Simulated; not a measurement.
# Ag3PdNa2, PBE with spin-orbit coupling: a self-consistent calculation at fixed positions

Program: an electronic-structure code (development build), plane waves with its own PAW datasets. The cell is a crystal's, with a point defect. It was generated, and needn't be a real material.

## Input

Lengths are in Å, energies in eV and positions fractional. Keys for the starting density, mixing and convergence are left out.

```yaml
crystal:
  lattice:
    - [0.013854, 3.824736, 3.830813]
    - [3.875096, 0.000156, 3.844511]
    - [3.868096, 3.831433, 0.007157]
  atoms:
    - { symbol: Ag, position: [0.631997, 0.5631, 0.646462] }
    - { symbol: Ag, position: [0.109936, 0.600135, 0.68997] }
    - { symbol: Ag, position: [0.637968, 0.567513, 0.109883] }
    - { symbol: Pd, position: [0.581703, 0.172611, 0.591308] }
    - { symbol: Na, position: [0.950715, 0.034648, 0.041747] }
    - { symbol: Na, position: [0.252539, 0.219999, 0.266833] }
kpoints:
  mp_grid: { grid: [4, 4, 4], shift: [0.0, 0.0, 0.5] }
magnetization:
  noncollinear: true
  spin_orbit: true
scf:
  occupations: { method: gaussian, width: 0.0245 }
hamiltonian:
  pseudopotentials: { kind: paw_fr }
  xc: pbe
basis:
  ecutwfc: 420
```

## Result

- Free energy: -32725.5462 eV per cell, -5454.2577 eV per atom (its zero depends on the PAW datasets)
- Energy extrapolated to zero smearing: -32725.5461 eV per cell
- Valence electrons: 93
- k-points at the start of the run: 32
- Spin: spinor wavefunctions, with every site's spin moment under 0.01 μB

Electrons near each atom are the smooth valence density's integral over a sphere (radii in Å: Ag 1.40, Pd 1.40, Na 1.40). The spheres may overlap, only waves up to 11 Å⁻¹ are summed, and the values aren't ionic charges.

| Atom | Electrons |
|---|---|
| Ag 1 | 18.27 |
| Ag 2 | 18.29 |
| Ag 3 | 18.37 |
| Pd 4 | 17.48 |
| Na 5 | 8.40 |
| Na 6 | 8.35 |

Long-wave Fourier components of the smooth valence density, as its integral over the cell times exp(-iG·r), in electrons:

| h k l | d, Å | Re | Im |
|---|---|---|---|
| 1 1 1 | 4.445 | -11.7 | -16.2 |
| 0 1 0 | 4.444 | -25.5 | -0.50 |
| 0 0 1 | 4.434 | -8.99 | 15.5 |
| 1 0 0 | 4.423 | -14.2 | 15.4 |
| 0 1 1 | 3.865 | -6.09 | -5.50 |
| 1 1 0 | 3.834 | 5.82 | -0.54 |
| 1 0 1 | 3.828 | 8.14 | 3.26 |
| 1 2 1 | 2.729 | 12.1 | 1.72 |
| 1 1 2 | 2.722 | 9.82 | -11.2 |
| 1 -1 0 | 2.717 | 12.2 | -13.1 |
| 1 0 -1 | 2.715 | 12.3 | 2.15 |
| 0 1 -1 | 2.711 | 11.8 | 16.4 |
| 2 1 1 | 2.707 | 10.3 | 8.04 |
| 1 2 2 | 2.331 | 28.4 | -8.51 |

This state isn't known to be the ground state.
